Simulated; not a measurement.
# B24Ag12, a composed functional: a self-consistent calculation at fixed positions

Program: an electronic-structure code (development build), plane waves with its own PAW datasets. The cell is a slab in vacuum. It was generated, and needn't be a real material.

## Input

Lengths are in Å, energies in eV and positions fractional. Keys for the starting density, mixing and convergence are left out.

```yaml
crystal:
  lattice:
    - [3.430591, 0.0, 0.0]
    - [0.034592, 3.070656, 0.0]
    - [0.0, 0.0, 42.159009]
  atoms:
    - { symbol: B, position: [0.50726, 0.747437, 0.009325] }
    - { symbol: B, position: [0.561605, 0.24865, 0.071008] }
    - { symbol: B, position: [0.625308, 0.67739, 0.13322] }
    - { symbol: B, position: [0.683119, 0.150672, 0.194664] }
    - { symbol: B, position: [0.745662, 0.647613, 0.254484] }
    - { symbol: B, position: [0.849554, 0.139891, 0.315311] }
    - { symbol: B, position: [0.908483, 0.582932, 0.376772] }
    - { symbol: B, position: [0.033251, 0.008435, 0.439708] }
    - { symbol: B, position: [0.077927, 0.502182, 0.498509] }
    - { symbol: B, position: [0.108577, 0.992677, 0.560953] }
    - { symbol: B, position: [0.199154, 0.497093, 0.622998] }
    - { symbol: B, position: [0.260367, 0.923355, 0.683877] }
    - { symbol: B, position: [0.568215, 0.705085, 0.051834] }
    - { symbol: B, position: [0.653014, 0.228203, 0.114148] }
    - { symbol: B, position: [0.715268, 0.689119, 0.172088] }
    - { symbol: B, position: [0.759967, 0.154986, 0.233233] }
    - { symbol: B, position: [0.838334, 0.588828, 0.295355] }
    - { symbol: B, position: [0.906644, 0.10218, 0.357894] }
    - { symbol: B, position: [0.956221, 0.560539, 0.420023] }
    - { symbol: B, position: [0.067004, 0.050823, 0.481948] }
    - { symbol: B, position: [0.101002, 0.484988, 0.542975] }
    - { symbol: B, position: [0.190738, 0.934476, 0.600778] }
    - { symbol: B, position: [0.236784, 0.445878, 0.66281] }
    - { symbol: B, position: [0.29828, 0.92937, 0.725241] }
    - { symbol: Ag, position: [0.045213, 0.228513, 0.032641] }
    - { symbol: Ag, position: [0.097457, 0.716798, 0.093302] }
    - { symbol: Ag, position: [0.162356, 0.172605, 0.154474] }
    - { symbol: Ag, position: [0.231754, 0.63217, 0.21531] }
    - { symbol: Ag, position: [0.313492, 0.146922, 0.275973] }
    - { symbol: Ag, position: [0.38373, 0.603048, 0.335575] }
    - { symbol: Ag, position: [0.454877, 0.072677, 0.398795] }
    - { symbol: Ag, position: [0.515434, 0.555707, 0.459075] }
    - { symbol: Ag, position: [0.609624, 0.997949, 0.519544] }
    - { symbol: Ag, position: [0.638145, 0.495457, 0.582704] }
    - { symbol: Ag, position: [0.685464, 0.952986, 0.64451] }
    - { symbol: Ag, position: [0.787006, 0.441942, 0.704211] }
kpoints:
  mp_grid: { grid: [5, 6, 1], shift: [0.0, 0.0, 0.0] }
magnetization:
  spin_polarized: false
scf:
  occupations: { method: fermi_dirac }
  lower_state_search: "off"
hamiltonian:
  pseudopotentials: { kind: paw }
  xc: { exchange: { rpbe: 0.56, pbe: 0.44 }, correlation: pbe }
basis:
  ecutwfc: 420
```

## Result

- Free energy: -94863.3893 eV per cell, -2635.0941 eV per atom (its zero depends on the PAW datasets)
- Energy extrapolated to zero smearing: -94863.1861 eV per cell
- Valence electrons: 300
- k-points at the start of the run: 16
- Spin: not polarised

Electrons near each atom are the smooth valence density's integral over a sphere (radii in Å: B 1.15, Ag 1.40). The spheres may overlap, only waves up to 11 Å⁻¹ are summed, and the values aren't ionic charges.

| Atom | Electrons |
|---|---|
| B 1 | 2.40 |
| B 2 | 3.30 |
| B 3 | 3.48 |
| B 4 | 3.36 |
| B 5 | 3.29 |
| B 6 | 3.33 |
| B 7 | 3.29 |
| B 8 | 3.33 |
| B 9 | 3.40 |
| B 10 | 3.42 |
| B 11 | 3.35 |
| B 12 | 3.33 |
| B 13 | 3.32 |
| B 14 | 3.31 |
| B 15 | 3.34 |
| B 16 | 3.40 |
| B 17 | 3.39 |
| B 18 | 3.30 |
| B 19 | 3.29 |
| B 20 | 3.48 |
| B 21 | 3.27 |
| B 22 | 3.35 |
| B 23 | 3.37 |
| B 24 | 2.47 |
| Ag 25 | 18.32 |
| Ag 26 | 18.45 |
| Ag 27 | 18.49 |
| Ag 28 | 18.47 |
| Ag 29 | 18.50 |
| Ag 30 | 18.44 |
| Ag 31 | 18.44 |
| Ag 32 | 18.52 |
| Ag 33 | 18.43 |
| Ag 34 | 18.51 |
| Ag 35 | 18.48 |
| Ag 36 | 18.29 |

Long-wave Fourier components of the smooth valence density, as its integral over the cell times exp(-iG·r), in electrons:

| h k l | d, Å | Re | Im |
|---|---|---|---|
| 0 0 1 | 42.159 | -64.9 | -71.6 |
| 0 0 2 | 21.079 | 4.71 | -65.0 |
| 0 0 3 | 14.053 | 20.2 | -15.8 |
| 0 0 4 | 10.540 | -5.83 | 0.03 |
| 0 0 5 | 8.432 | -14.1 | -21.5 |
| 0 0 6 | 7.027 | 6.23 | -19.4 |
| 0 0 7 | 6.023 | 7.78 | -4.72 |
| 0 0 8 | 5.270 | -8.98 | -2.96 |
| 0 0 9 | 4.684 | -6.36 | -14.9 |
| 0 0 10 | 4.216 | 7.26 | -13.2 |
| 0 0 11 | 3.833 | -1.40 | -1.52 |
| 0 0 12 | 3.513 | -6.35 | -3.64 |
| 1 0 0 | 3.430 | -24.1 | -12.3 |
| 1 0 1 | 3.419 | -0.62 | -29.0 |

This state isn't known to be the ground state.
